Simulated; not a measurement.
# Tm4Te4, LDA: a self-consistent calculation at fixed positions

Program: an electronic-structure code (development build), plane waves with its own PAW datasets. The cell is strained, with displaced atoms. It was generated, and needn't be a real material.

## Input

Lengths are in Å, energies in eV and positions fractional. Keys for the starting density, mixing and convergence are left out.

```yaml
crystal:
  lattice:
    - [-2.767604, 2.778065, 5.976818]
    - [3.101391, -2.838156, 6.173757]
    - [3.209461, 3.083074, 0.068424]
  atoms:
    - { symbol: Tm, position: [0.955249, 0.978673, 0.980755] }
    - { symbol: Tm, position: [0.01922, 0.472257, 0.47754] }
    - { symbol: Tm, position: [0.517227, 0.936312, 0.536594] }
    - { symbol: Tm, position: [0.523571, 0.503371, 0.003752] }
    - { symbol: Te, position: [0.297014, 0.268372, 0.000847] }
    - { symbol: Te, position: [0.244939, 0.741282, 0.500886] }
    - { symbol: Te, position: [0.763035, 0.216397, 0.537777] }
    - { symbol: Te, position: [0.770868, 0.758636, 0.017475] }
kpoints:
  mp_grid: { grid: [3, 3, 4], shift: [0.0, 0.0, 0.0] }
magnetization:
  spin_polarized: false
scf:
  occupations: { method: gaussian, width: 0.1767 }
  lower_state_search: "off"
hamiltonian:
  pseudopotentials: { kind: paw }
  xc: lda
basis:
  ecutwfc: 420
```

## Result

- Free energy: -78047.3444 eV per cell, -9755.9181 eV per atom (its zero depends on the PAW datasets)
- Energy extrapolated to zero smearing: -78046.9304 eV per cell
- Valence electrons: 156
- k-points at the start of the run: 19
- Spin: not polarised

Electrons near each atom are the smooth valence density's integral over a sphere (radii in Å: Tm 1.40, Te 1.40). The spheres may overlap, only waves up to 11 Å⁻¹ are summed, and the values aren't ionic charges.

| Atom | Electrons |
|---|---|
| Tm 1 | 21.25 |
| Tm 2 | 20.96 |
| Tm 3 | 21.02 |
| Tm 4 | 21.00 |
| Te 5 | 14.30 |
| Te 6 | 14.34 |
| Te 7 | 14.41 |
| Te 8 | 14.53 |

Long-wave Fourier components of the smooth valence density, as the integral over the cell of the density times exp(-iG·r), in electrons:

| h k l | d, Å | Re | Im |
|---|---|---|---|
| 0 1 0 | 6.891 | -0.17 | 8.14 |
| 1 0 0 | 6.603 | -1.28 | 9.04 |
| 1 1 0 | 6.068 | 0.10 | 8.92 |
| 0 0 1 | 4.445 | 0.85 | 5.05 |
| 1 -1 0 | 4.055 | 3.12 | 15.3 |
| 0 1 1 | 3.827 | 0.18 | 7.77 |
| 1 0 -1 | 3.717 | -1.19 | 12.3 |
| 1 2 0 | 3.689 | 6.41 | 4.59 |
| 1 0 1 | 3.658 | -6.53 | 4.41 |
| 0 1 -1 | 3.650 | -2.58 | -10.6 |
| 1 1 1 | 3.638 | 24.1 | 18.1 |
| 2 1 0 | 3.555 | 0.98 | 18.9 |
| 1 1 -1 | 3.536 | 24.2 | 9.81 |
| 0 2 0 | 3.446 | 20.3 | 20.0 |

This state isn't known to be the ground state. Spin polarisation was switched off, and a magnetic state may lie much lower.
